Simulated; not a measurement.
# MnNi, PBEsol: a self-consistent calculation at fixed positions

Program: an electronic-structure code (development build), plane waves with its own PAW datasets. The cell is a known structure type with other elements put in, at an estimated volume, with no exact symmetry. It was generated, and needn't be a real material.

## Input

Lengths are in Å, energies in eV and positions fractional. Keys for the starting density, mixing and convergence are left out.

```yaml
crystal:
  lattice:
    - [2.53640542, -0.03226242, -0.00348607]
    - [0.04340033, 2.52622351, -0.00170165]
    - [0.04912409, 0.00296056, 3.57025286]
  atoms:
    - { symbol: Mn, position: [0.026647505, 0.988593492, 0.991106181], spin: 3.97, spin_axis: [0.0, 0.0, 1.0] }
    - { symbol: Ni, position: [0.527994427, 0.48839901, 0.504726635], spin: 1.76, spin_axis: [0.22003, 0.0, 0.97549] }
kpoints:
  mp_grid: { grid: [7, 7, 5], shift: [0.0, 0.5, 0.5] }
magnetization:
  noncollinear: true
  spin_orbit: false
scf:
  occupations: { method: methfessel_paxton, width: 0.0482 }
hamiltonian:
  pseudopotentials: { kind: paw }
  xc: pbesol
basis:
  ecutwfc: 420
```

## Result

The moments were held by a constraint that the input above leaves out: spin_locking {"lock_directions": true}.

- Free energy: -9673.5449 eV per cell, -4836.7724 eV per atom (its zero depends on the PAW datasets)
- Energy extrapolated to zero smearing: -9673.5450 eV per cell
- Valence electrons: 33
- k-points at the start of the run: 123
- Spin: spinor wavefunctions
- Total spin moment of the cell: about (0.1, 0.0, 2.2) μB

Electrons near each atom are the smooth valence density's integral over a sphere (radii in Å: Mn 1.40, Ni 1.38). The spheres may overlap, only waves up to 11 Å⁻¹ are summed, and the values aren't ionic charges. The spin moments are the program's own, under a smooth weight round each atom that overlaps its neighbours', so an atom can show some of a neighbour's spin and they needn't add up to the total.

| Atom | Electrons | Spin moment (x, y, z), μB |
|---|---|---|
| Mn 1 | 14.84 | 0.00, 0.00, 1.81 |
| Ni 2 | 17.99 | 0.07, 0.00, 0.38 |

Long-wave Fourier components of the smooth valence density, as the integral over the cell of the density times exp(-iG·r), in electrons:

| h k l | d, Å | Re | Im |
|---|---|---|---|
| 0 0 1 | 3.570 | -3.21 | 1.08 |
| 1 0 0 | 2.536 | -3.11 | 0.63 |
| 0 1 0 | 2.527 | -3.15 | -0.24 |
| 1 0 1 | 2.080 | 18.2 | -3.05 |
| 0 1 1 | 2.063 | 18.3 | 1.44 |
| 0 1 -1 | 2.062 | 18.3 | 1.21 |
| 1 0 -1 | 2.056 | 18.0 | -3.24 |
| 1 1 0 | 1.794 | 15.9 | -1.60 |
| 1 -1 0 | 1.786 | 15.5 | -3.86 |
| 0 0 2 | 1.785 | 15.9 | 0.17 |
| 1 1 1 | 1.609 | -2.64 | 0.89 |
| 1 -1 1 | 1.603 | -2.48 | 1.27 |
| 1 1 -1 | 1.597 | -2.75 | -0.24 |
| 1 -1 -1 | 1.592 | -2.74 | 0.17 |
